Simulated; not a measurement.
# Li12N2Br6, a composed functional: a self-consistent calculation at fixed positions

Program: an electronic-structure code (development build), plane waves with its own PAW datasets. The cell is disordered. It was generated, and needn't be a real material.

## Input

Lengths are in Å, energies in eV and positions fractional. Keys for the starting density, mixing and convergence are left out.

```yaml
crystal:
  lattice:
    - [7.914686, -0.740753, 0.268015]
    - [0.45202, 6.470562, 0.671602]
    - [-0.179331, 0.102449, 7.065025]
  atoms:
    - { symbol: Li, position: [0.053847, 0.237015, 0.53503] }
    - { symbol: Li, position: [0.143356, 0.894715, 0.335115] }
    - { symbol: Li, position: [0.064386, 0.899685, 0.955136] }
    - { symbol: Li, position: [0.701198, 0.15715, 0.923961] }
    - { symbol: Li, position: [0.355306, 0.652297, 0.085628] }
    - { symbol: Li, position: [0.970006, 0.424357, 0.855052] }
    - { symbol: Li, position: [0.597523, 0.596886, 0.528975] }
    - { symbol: Li, position: [0.904346, 0.773296, 0.612376] }
    - { symbol: Li, position: [0.603783, 0.368845, 0.222173] }
    - { symbol: Li, position: [0.936371, 0.568592, 0.266359] }
    - { symbol: Li, position: [0.16726, 0.293556, 0.162577] }
    - { symbol: Li, position: [0.485314, 0.964624, 0.276101] }
    - { symbol: "N", position: [0.222434, 0.543002, 0.390143] }
    - { symbol: "N", position: [0.635962, 0.903664, 0.677013] }
    - { symbol: Br, position: [0.308914, 0.856459, 0.66768] }
    - { symbol: Br, position: [0.364916, 0.104799, 0.929201] }
    - { symbol: Br, position: [0.490841, 0.197601, 0.567767] }
    - { symbol: Br, position: [0.818773, 0.059397, 0.323188] }
    - { symbol: Br, position: [0.286616, 0.450385, 0.716299] }
    - { symbol: Br, position: [0.686537, 0.753565, 0.059161] }
kpoints:
  mp_grid: { grid: [3, 3, 3], shift: [0.5, 0.0, 0.0] }
magnetization:
  spin_polarized: false
scf:
  occupations: { method: fermi_dirac }
  lower_state_search: "off"
hamiltonian:
  pseudopotentials: { kind: paw }
  xc: { exchange: { rpbe: 0.69, pbe: 0.31 }, correlation: pbe }
basis:
  ecutwfc: 420
```

## Result

- Free energy: -19955.7574 eV per cell, -997.7879 eV per atom (its zero depends on the PAW datasets)
- Energy extrapolated to zero smearing: -19955.6676 eV per cell
- Valence electrons: 88
- k-points at the start of the run: 14
- Spin: not polarised

Electrons near each atom are the smooth valence density's integral over a sphere (radii in Å: Li 1.40, N 1.02, Br 1.40). The spheres may overlap, only waves up to 11 Å⁻¹ are summed, and the values aren't ionic charges.

| Atom | Electrons |
|---|---|
| Li 1 | 2.52 |
| Li 2 | 2.62 |
| Li 3 | 2.46 |
| Li 4 | 2.51 |
| Li 5 | 2.53 |
| Li 6 | 2.52 |
| Li 7 | 2.51 |
| Li 8 | 2.53 |
| Li 9 | 2.54 |
| Li 10 | 2.56 |
| Li 11 | 2.57 |
| Li 12 | 2.59 |
| N 13 | 4.40 |
| N 14 | 4.40 |
| Br 15 | 6.22 |
| Br 16 | 6.22 |
| Br 17 | 6.19 |
| Br 18 | 6.09 |
| Br 19 | 6.22 |
| Br 20 | 6.10 |

Long-wave Fourier components of the smooth valence density, as its integral over the cell times exp(-iG·r), in electrons:

| h k l | d, Å | Re | Im |
|---|---|---|---|
| 1 0 0 | 7.952 | -10.1 | -6.56 |
| 0 0 1 | 7.020 | -5.83 | 3.04 |
| 0 1 0 | 6.476 | 7.22 | 2.05 |
| 1 0 1 | 5.288 | 7.03 | -4.16 |
| 1 0 -1 | 5.238 | -6.45 | 9.58 |
| 1 -1 0 | 5.074 | -2.72 | 6.28 |
| 0 1 1 | 5.061 | 1.92 | 3.60 |
| 1 1 0 | 4.971 | -8.59 | 8.79 |
| 0 1 -1 | 4.507 | 1.33 | -2.17 |
| 1 -1 -1 | 4.288 | 0.46 | -2.07 |
| 1 1 1 | 4.251 | -3.79 | -12.5 |
| 2 0 0 | 3.976 | -6.91 | -1.16 |
| 1 -1 1 | 3.956 | 3.83 | -4.50 |
| 1 1 -1 | 3.887 | -3.99 | -0.38 |

This state isn't known to be the ground state.
